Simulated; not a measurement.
# Cs3Ga9, PBE: a self-consistent calculation at fixed positions

Program: an electronic-structure code (development build), plane waves with its own PAW datasets. The cell is strained, with displaced atoms. It was generated, and needn't be a real material.

## Input

Lengths are in Å, energies in eV and positions fractional. Keys for the starting density, mixing and convergence are left out.

```yaml
crystal:
  lattice:
    - [-0.077382, 6.477756, -0.020668]
    - [6.497209, -0.077382, 0.065874]
    - [3.128362, 3.225774, -8.018749]
  atoms:
    - { symbol: Cs, position: [0.017647, 0.990929, 0.997833] }
    - { symbol: Ga, position: [0.607807, 0.318541, 0.786677] }
    - { symbol: Ga, position: [0.695471, 0.385503, 0.211668] }
    - { symbol: Ga, position: [0.616474, 0.891947, 0.793233] }
    - { symbol: Ga, position: [0.09787, 0.396887, 0.221383] }
    - { symbol: Ga, position: [0.486232, 0.504069, 0.019155] }
    - { symbol: Ga, position: [0.790493, 0.584101, 0.444563] }
    - { symbol: Ga, position: [0.447571, 0.24675, 0.535443] }
    - { symbol: Ga, position: [0.780891, 0.983498, 0.440249] }
    - { symbol: Ga, position: [0.015602, 0.206193, 0.553113] }
    - { symbol: Cs, position: [0.364881, 0.891266, 0.262489] }
    - { symbol: Cs, position: [0.142246, 0.605362, 0.736338] }
kpoints:
  mp_grid: { grid: [3, 3, 3], shift: [0.0, 0.5, 0.5] }
magnetization:
  spin_polarized: false
scf:
  occupations: { method: fermi_dirac }
  lower_state_search: "off"
hamiltonian:
  pseudopotentials: { kind: paw }
  xc: pbe
basis:
  ecutwfc: 420
```

## Result

- Free energy: -51060.9175 eV per cell, -4255.0765 eV per atom (its zero depends on the PAW datasets)
- Energy extrapolated to zero smearing: -51060.8718 eV per cell
- Valence electrons: 144
- k-points at the start of the run: 14
- Spin: not polarised

Electrons near each atom are the smooth valence density's integral over a sphere (radii in Å: Cs 1.40, Ga 1.40). The spheres may overlap, only waves up to 11 Å⁻¹ are summed, and the values aren't ionic charges.

| Atom | Electrons |
|---|---|
| Cs 1 | 6.70 |
| Ga 2 | 11.83 |
| Ga 3 | 11.95 |
| Ga 4 | 11.83 |
| Ga 5 | 11.96 |
| Ga 6 | 12.06 |
| Ga 7 | 11.86 |
| Ga 8 | 11.84 |
| Ga 9 | 11.88 |
| Ga 10 | 11.84 |
| Cs 11 | 6.70 |
| Cs 12 | 6.71 |

Long-wave Fourier components of the smooth valence density, as its integral over the cell times exp(-iG·r), in electrons:

| h k l | d, Å | Re | Im |
|---|---|---|---|
| 0 0 1 | 8.040 | -16.8 | -3.55 |
| 0 1 0 | 6.065 | -14.2 | -25.1 |
| 1 0 1 | 6.020 | -15.0 | -25.7 |
| 1 0 0 | 5.995 | -11.8 | 25.5 |
| 0 1 1 | 5.980 | -14.3 | 25.1 |
| 1 -1 0 | 4.641 | 7.38 | 0.80 |
| 1 1 1 | 4.532 | 5.25 | -0.99 |
| 0 1 -1 | 4.176 | -9.90 | -2.98 |
| 1 0 2 | 4.141 | -13.5 | -4.29 |
| 1 0 -1 | 4.117 | -12.4 | 2.50 |
| 0 1 2 | 4.094 | -9.97 | 9.34 |
| 1 -1 1 | 4.053 | -1.25 | 2.45 |
| 0 0 2 | 4.020 | 1.48 | 1.92 |
| 1 -1 -1 | 3.987 | 2.96 | -0.57 |

This state isn't known to be the ground state.
